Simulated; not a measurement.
# Mg2Sb2BaIn, PBE: a self-consistent calculation at fixed positions

Program: an electronic-structure code (development build), plane waves with its own PAW datasets. The cell is a crystal's, with a point defect. It was generated, and needn't be a real material.

## Input

Lengths are in Å, energies in eV and positions fractional. Keys for the starting density, mixing and convergence are left out.

```yaml
crystal:
  lattice:
    - [2.468816, 4.513687, 0.007296]
    - [-2.547215, 4.558951, -0.083815]
    - [0.154718, -0.075019, 8.431334]
  atoms:
    - { symbol: Mg, position: [0.339567, 0.325059, 0.624495] }
    - { symbol: Mg, position: [0.645587, 0.68577, 0.378387] }
    - { symbol: Sb, position: [0.334263, 0.322316, 0.279415] }
    - { symbol: Sb, position: [0.66828, 0.664149, 0.720148] }
    - { symbol: Ba, position: [0.99897, 0.990922, 0.997806] }
    - { symbol: In, position: [0.03135, 0.848326, 0.451249] }
kpoints:
  mp_grid: { grid: [4, 4, 2], shift: [0.5, 0.5, 0.5] }
magnetization:
  spin_polarized: false
scf:
  occupations: { method: gaussian, width: 0.0188 }
  lower_state_search: "off"
hamiltonian:
  pseudopotentials: { kind: paw }
  xc: pbe
basis:
  ecutwfc: 420
```

## Result

- Free energy: -28365.7447 eV per cell, -4727.6241 eV per atom (its zero depends on the PAW datasets)
- Energy extrapolated to zero smearing: -28365.7444 eV per cell
- Valence electrons: 73
- k-points at the start of the run: 16
- Spin: not polarised

Electrons near each atom are the smooth valence density's integral over a sphere (radii in Å: Mg 1.40, Sb 1.40, Ba 1.40, In 1.40). The spheres may overlap, only waves up to 11 Å⁻¹ are summed, and the values aren't ionic charges.

| Atom | Electrons |
|---|---|
| Mg 1 | 8.85 |
| Mg 2 | 8.98 |
| Sb 3 | 13.19 |
| Sb 4 | 13.12 |
| Ba 5 | 7.31 |
| In 6 | 11.61 |

Long-wave Fourier components of the smooth valence density, as its integral over the cell times exp(-iG·r), in electrons:

| h k l | d, Å | Re | Im |
|---|---|---|---|
| 0 0 1 | 8.426 | -21.6 | -3.35 |
| 1 1 0 | 4.535 | -7.39 | 6.64 |
| 0 1 0 | 4.420 | -6.45 | 8.14 |
| 1 0 0 | 4.356 | -5.48 | -2.24 |
| 0 0 2 | 4.213 | -7.31 | 5.61 |
| 1 1 -1 | 4.022 | -4.24 | -3.95 |
| 0 1 -1 | 3.980 | 13.2 | -4.39 |
| 1 1 1 | 3.966 | 16.9 | -6.94 |
| 1 0 1 | 3.907 | -5.15 | -0.22 |
| 0 1 1 | 3.851 | 0.10 | -9.75 |
| 1 0 -1 | 3.833 | 14.4 | 3.98 |
| 1 1 -2 | 3.113 | 13.3 | 1.39 |
| 0 1 -2 | 3.113 | 26.1 | 2.57 |
| 1 0 2 | 3.064 | 12.8 | 2.80 |

This state isn't known to be the ground state.
